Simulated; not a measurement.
# VSi2, HSE06: a self-consistent calculation at fixed positions

Program: an electronic-structure code (development build), plane waves with its own PAW datasets. The cell is a known structure type with other elements put in, then strained and with its atoms displaced. It was generated, and needn't be a real material.

## Input

Lengths are in Å, energies in eV and positions fractional. Keys for the starting density, mixing and convergence are left out.

```yaml
crystal:
  lattice:
    - [0.020197, 0.005394, 3.939743]
    - [2.76288, -0.001768, 0.014563]
    - [1.368701, 4.088644, -1.956784]
  atoms:
    - { symbol: V, position: [0.043473, 0.108896, 0.120619], spin: 2.0 }
    - { symbol: Si, position: [0.41371, 0.58589, 0.68866] }
    - { symbol: Si, position: [0.65695, 0.440266, 0.382005] }
kpoints:
  mp_grid: { grid: [5, 7, 5], shift: [0, 0, 0] }
magnetization:
  spin_polarized: true
scf:
  occupations: { method: fermi_dirac, width: 0.0196 }
hamiltonian:
  pseudopotentials: { kind: paw }
  xc: hse06
basis:
  ecutwfc: 420
```

## Result

- Free energy: -4182.7328 eV per cell, -1394.2443 eV per atom (its zero depends on the PAW datasets)
- Energy extrapolated to zero smearing: -4182.7321 eV per cell
- Valence electrons: 21
- k-points at the start of the run: 88
- Spin: collinear
- Total spin moment of the cell: about 1.7 μB

Electrons near each atom are the smooth valence density's integral over a sphere (radii in Å: V 1.40, Si 1.40). The spheres may overlap, only waves up to 11 Å⁻¹ are summed, and the values aren't ionic charges. The spin moments are the program's own, from other spheres that don't overlap.

| Atom | Electrons | Spin moment, μB |
|---|---|---|
| V 1 | 12.33 | 1.46 |
| Si 2 | 3.61 | -0.05 |
| Si 3 | 3.64 | -0.03 |

Long-wave Fourier components of the smooth valence density, as its integral over the cell times exp(-iG·r), in electrons:

| h k l | d, Å | Re | Im |
|---|---|---|---|
| 0 0 1 | 4.092 | 5.02 | -6.45 |
| 1 0 0 | 3.554 | 6.72 | -2.02 |
| 1 0 -1 | 3.546 | 7.80 | 4.40 |
| 0 1 0 | 2.619 | 4.57 | -4.61 |
| 0 1 1 | 2.617 | 1.15 | -7.52 |
| 1 1 0 | 2.273 | 4.34 | -5.51 |
| 1 -1 -1 | 2.251 | 2.69 | 5.95 |
| 1 0 1 | 2.246 | 3.63 | -5.64 |
| 1 0 -2 | 2.240 | 2.37 | 6.16 |
| 0 0 2 | 2.046 | 0.27 | -5.75 |
| 1 1 1 | 1.988 | -0.88 | -5.47 |
| 1 1 -1 | 1.987 | 5.41 | -1.10 |
| 1 -1 0 | 1.974 | 5.08 | 2.11 |
| 1 -1 -2 | 1.970 | -1.89 | 5.27 |

This state isn't known to be the ground state.
